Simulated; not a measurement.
# MnC2N2S2, LDA: a self-consistent calculation at fixed positions

Program: an electronic-structure code (development build), plane waves with its own PAW datasets. The cell is a known structure type with other elements put in, then strained and with its atoms displaced. It was generated, and needn't be a real material.

## Input

Lengths are in Å, energies in eV and positions fractional. Keys for the starting density, mixing and convergence are left out.

```yaml
crystal:
  lattice:
    - [-0.046827, 3.767887, 0.019069]
    - [5.481315, -1.950455, 0.099553]
    - [1.521118, -0.050382, -5.882991]
  atoms:
    - { symbol: Mn, position: [0.004419, 0.976782, 0.032275] }
    - { symbol: C, position: [0.751947, 0.506254, 0.75609] }
    - { symbol: C, position: [0.282366, 0.506126, 0.218201] }
    - { symbol: "N", position: [0.854042, 0.693137, 0.818871] }
    - { symbol: "N", position: [0.156577, 0.28241, 0.19125] }
    - { symbol: S, position: [0.612985, 0.241452, 0.727506] }
    - { symbol: S, position: [0.391313, 0.76842, 0.269417] }
kpoints:
  mp_grid: { grid: [5, 4, 3], shift: [0.0, 0.5, 0.0] }
magnetization:
  spin_polarized: true
  magnetic_field: 12.69
scf:
  occupations: { method: cold, width: 0.0451 }
hamiltonian:
  pseudopotentials: { kind: paw }
  xc: lda
basis:
  ecutwfc: 420
```

## Result

- Free energy: -6810.7651 eV per cell, -972.9664 eV per atom (its zero depends on the PAW datasets)
- Energy extrapolated to zero smearing: -6810.7651 eV per cell
- Valence electrons: 45
- k-points at the start of the run: 30
- Spin: collinear
- Total spin moment of the cell: about 5.0 μB

Electrons near each atom are the smooth valence density's integral over a sphere (radii in Å: Mn 1.40, C 1.06, N 1.02, S 1.32). The spheres may overlap, only waves up to 11 Å⁻¹ are summed, and the values aren't ionic charges. The spin moments are the program's own, from other spheres that don't overlap.

| Atom | Electrons | Spin moment, μB |
|---|---|---|
| Mn 1 | 14.06 | 3.87 |
| C 2 | 5.11 | 0.01 |
| C 3 | 4.65 | 0.02 |
| N 4 | 5.30 | 0.03 |
| N 5 | 5.08 | 0.04 |
| S 6 | 5.93 | 0.03 |
| S 7 | 5.91 | 0.03 |

Long-wave Fourier components of the smooth valence density, as the integral over the cell of the density times exp(-iG·r), in electrons:

| h k l | d, Å | Re | Im |
|---|---|---|---|
| 0 0 1 | 5.912 | 16.1 | -2.64 |
| 0 1 0 | 5.311 | 4.64 | 1.86 |
| 0 1 1 | 4.500 | 11.2 | -1.27 |
| 1 -1 0 | 3.574 | 11.7 | -2.64 |
| 0 1 -1 | 3.563 | 9.21 | 4.91 |
| 1 0 0 | 3.527 | 10.2 | -0.27 |
| 1 -1 -1 | 3.185 | -0.79 | 1.18 |
| 1 0 1 | 3.121 | -0.94 | -2.03 |
| 0 0 2 | 2.956 | -4.19 | -4.52 |
| 1 -1 1 | 2.946 | 24.1 | -4.50 |
| 1 0 -1 | 2.944 | 24.3 | 0.90 |
| 0 1 2 | 2.881 | 9.04 | -2.23 |
| 0 2 1 | 2.663 | 12.2 | 0.91 |
| 0 2 0 | 2.655 | 3.65 | 1.96 |

This state isn't known to be the ground state.
